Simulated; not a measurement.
# Cu2S2, r2SCAN: a self-consistent calculation at fixed positions

Program: an electronic-structure code (development build), plane waves with its own PAW datasets. The cell is a known structure type with other elements put in, at an estimated volume. It was generated, and needn't be a real material.

## Input

Lengths are in Å, energies in eV and positions fractional. Keys for the starting density, mixing and convergence are left out.

```yaml
crystal:
  lattice:
    - [5.11595774, 2.55797887, 2.55797887]
    - [2.55797887, 5.11595774, 2.55797887]
    - [2.55797887, 2.55797887, 5.11595774]
  atoms:
    - { symbol: Cu, position: [0.0, 0.0, 0.0], spin: 1.0 }
    - { symbol: Cu, position: [0.5, 0.5, 0.5], spin: 1.0 }
    - { symbol: S, position: [0.25, 0.25, 0.25] }
    - { symbol: S, position: [0.75, 0.75, 0.75] }
kpoints:
  mp_grid: { grid: [6, 6, 6], shift: [0.5, 0.5, 0.5] }
magnetization:
  spin_polarized: true
scf:
  occupations: { method: fermi_dirac }
hamiltonian:
  pseudopotentials: { kind: paw }
  xc: r2scan
basis:
  ecutwfc: 500
```

## Result

- Free energy: -15074.4083 eV per cell, -3768.6021 eV per atom (its zero depends on the PAW datasets)
- Energy extrapolated to zero smearing: -15074.3626 eV per cell
- Valence electrons: 50
- k-points at the start of the run: 28
- Spin: collinear, with every site's spin moment under 0.01 μB

Electrons near each atom are the smooth valence density's integral over a sphere (radii in Å: Cu 1.40, S 1.32). The spheres may overlap, only waves up to 11 Å⁻¹ are summed, and the values aren't ionic charges.

| Atom | Electrons |
|---|---|
| Cu 1 | 18.25 |
| Cu 2 | 18.25 |
| S 3 | 5.29 |
| S 4 | 5.29 |

Long-wave Fourier components of the smooth valence density, as its integral over the cell times exp(-iG·r), in electrons:

| h k l | d, Å | Re | Im |
|---|---|---|---|
| 2 2 2 | 2.954 | 23.8 | 0.00 |
| 0 1 1 | 2.954 | 23.8 | 0.00 |
| 1 0 1 | 2.954 | 23.8 | 0.00 |
| 1 1 0 | 2.954 | 23.8 | 0.00 |
| 1 2 1 | 2.558 | 30.5 | 0.00 |
| 2 1 1 | 2.558 | 30.5 | 0.00 |
| 1 1 2 | 2.558 | 30.5 | 0.00 |
| 3 3 2 | 1.809 | 21.9 | 0.00 |
| 1 -1 0 | 1.809 | 21.9 | 0.00 |
| 0 1 -1 | 1.809 | 21.9 | 0.00 |
| 1 0 -1 | 1.809 | 21.9 | 0.00 |
| 2 3 3 | 1.809 | 21.9 | 0.00 |
| 3 2 3 | 1.809 | 21.9 | 0.00 |
| 0 2 0 | 1.542 | 17.9 | 0.00 |

This state isn't known to be the ground state.
